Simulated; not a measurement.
# Au4Be4, PBE: a self-consistent calculation at fixed positions

Program: an electronic-structure code (development build), plane waves with its own PAW datasets. The cell is strained, with displaced atoms. It was generated, and needn't be a real material.

## Input

Lengths are in Å, energies in eV and positions fractional. Keys for the starting density, mixing and convergence are left out.

```yaml
crystal:
  lattice:
    - [4.659747, -0.014037, 0.002078]
    - [-0.014037, 4.656534, -0.000651]
    - [0.002078, -0.000651, 4.661484]
  atoms:
    - { symbol: Au, position: [0.171356, 0.144909, 0.139029] }
    - { symbol: Au, position: [0.346724, 0.829839, 0.622971] }
    - { symbol: Au, position: [0.634421, 0.341553, 0.855006] }
    - { symbol: Au, position: [0.865638, 0.634075, 0.369223] }
    - { symbol: Be, position: [0.849639, 0.806557, 0.834642] }
    - { symbol: Be, position: [0.695572, 0.171353, 0.307647] }
    - { symbol: Be, position: [0.352555, 0.626989, 0.140074] }
    - { symbol: Be, position: [0.142654, 0.354196, 0.669548] }
kpoints:
  mp_grid: { grid: [4, 4, 4], shift: [0.0, 0.0, 0.0] }
magnetization:
  spin_polarized: false
scf:
  occupations: { method: tetrahedron }
  lower_state_search: "off"
hamiltonian:
  pseudopotentials: { kind: paw }
  xc: pbe
basis:
  ecutwfc: 420
```

## Result

- Free energy: -52968.8907 eV per cell, -6621.1113 eV per atom (its zero depends on the PAW datasets)
- Valence electrons: 84
- k-points at the start of the run: 36
- Spin: not polarised

Electrons near each atom are the smooth valence density's integral over a sphere (radii in Å: Au 1.40, Be 1.31). The spheres may overlap, only waves up to 11 Å⁻¹ are summed, and the values aren't ionic charges.

| Atom | Electrons |
|---|---|
| Au 1 | 18.12 |
| Au 2 | 18.09 |
| Au 3 | 18.17 |
| Au 4 | 18.17 |
| Be 5 | 2.05 |
| Be 6 | 2.17 |
| Be 7 | 2.15 |
| Be 8 | 2.17 |

Long-wave Fourier components of the smooth valence density, as its integral over the cell times exp(-iG·r), in electrons:

| h k l | d, Å | Re | Im |
|---|---|---|---|
| 0 0 1 | 4.662 | -1.82 | -0.13 |
| 1 0 0 | 4.660 | -1.15 | -2.98 |
| 0 1 0 | 4.657 | -2.37 | -0.12 |
| 1 -1 0 | 3.304 | -1.97 | -24.2 |
| 1 0 1 | 3.297 | -3.69 | -21.5 |
| 0 1 -1 | 3.295 | 2.46 | -25.0 |
| 1 0 -1 | 3.294 | -0.41 | 20.7 |
| 0 1 1 | 3.294 | 1.62 | -27.2 |
| 1 1 0 | 3.284 | 0.46 | -19.7 |
| 1 -1 1 | 2.696 | 10.2 | -18.6 |
| 1 -1 -1 | 2.694 | 13.5 | 16.5 |
| 1 1 1 | 2.685 | 5.62 | 22.9 |
| 1 1 -1 | 2.684 | 9.67 | -19.6 |
| 0 0 2 | 2.331 | -4.52 | -0.27 |

This state isn't known to be the ground state.
